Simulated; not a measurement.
# O2F2La2Cu2, a composed functional: a self-consistent calculation at fixed positions

Program: an electronic-structure code (development build), plane waves with its own PAW datasets. The cell is a known structure type with other elements put in, at an estimated volume. It was generated, and needn't be a real material.

## Input

Lengths are in Å, energies in eV and positions fractional. Keys for the starting density, mixing and convergence are left out.

```yaml
crystal:
  lattice:
    - [3.823853, 0.0, 0.0]
    - [0.0, 3.823853, 0.0]
    - [0.0, 0.0, 8.149991]
  atoms:
    - { symbol: O, position: [0.25, 0.75, 0.0] }
    - { symbol: O, position: [0.75, 0.25, 0.0] }
    - { symbol: F, position: [0.25, 0.25, 0.661] }
    - { symbol: F, position: [0.75, 0.75, 0.339] }
    - { symbol: La, position: [0.25, 0.25, 0.1478] }
    - { symbol: La, position: [0.75, 0.75, 0.8522] }
    - { symbol: Cu, position: [0.25, 0.75, 0.5] }
    - { symbol: Cu, position: [0.75, 0.25, 0.5] }
kpoints:
  mp_grid: { grid: [5, 5, 3], shift: [0.5, 0.5, 0.5] }
magnetization:
  spin_polarized: false
scf:
  occupations: { method: fermi_dirac }
  lower_state_search: "off"
hamiltonian:
  pseudopotentials: { kind: paw }
  xc: { exchange: r2scan, correlation: pbe }
basis:
  ecutwfc: 500
```

## Result

- Free energy: -28552.9586 eV per cell, -3569.1198 eV per atom (its zero depends on the PAW datasets)
- Energy extrapolated to zero smearing: -28552.9452 eV per cell
- Valence electrons: 86
- k-points at the start of the run: 12
- Spin: not polarised

Electrons near each atom are the smooth valence density's integral over a sphere (radii in Å: O 0.95, F 0.96, La 1.40, Cu 1.40). The spheres may overlap, only waves up to 11 Å⁻¹ are summed, and the values aren't ionic charges.

| Atom | Electrons |
|---|---|
| O 1 | 5.88 |
| O 2 | 5.88 |
| F 3 | 6.69 |
| F 4 | 6.69 |
| La 5 | 8.39 |
| La 6 | 8.39 |
| Cu 7 | 18.34 |
| Cu 8 | 18.34 |

Long-wave Fourier components of the smooth valence density, as its integral over the cell times exp(-iG·r), in electrons:

| h k l | d, Å | Re | Im |
|---|---|---|---|
| 0 0 1 | 8.150 | -20.9 | 0.00 |
| 0 0 2 | 4.075 | 34.5 | 0.00 |
| 0 1 1 | 3.462 | 1.88 | 0.00 |
| 0 1 -1 | 3.462 | -1.88 | 0.00 |
| 1 0 1 | 3.462 | 1.88 | 0.00 |
| 1 0 -1 | 3.462 | -1.88 | 0.00 |
| 0 1 2 | 2.788 | -16.2 | 0.00 |
| 0 1 -2 | 2.788 | 16.2 | 0.00 |
| 1 0 2 | 2.788 | -16.2 | 0.00 |
| 1 0 -2 | 2.788 | 16.2 | 0.00 |
| 0 0 3 | 2.717 | -15.2 | 0.00 |
| 1 1 0 | 2.704 | 19.2 | 0.00 |
| 1 -1 0 | 2.704 | -19.2 | 0.00 |
| 1 1 1 | 2.566 | -17.1 | 0.00 |

This state isn't known to be the ground state.
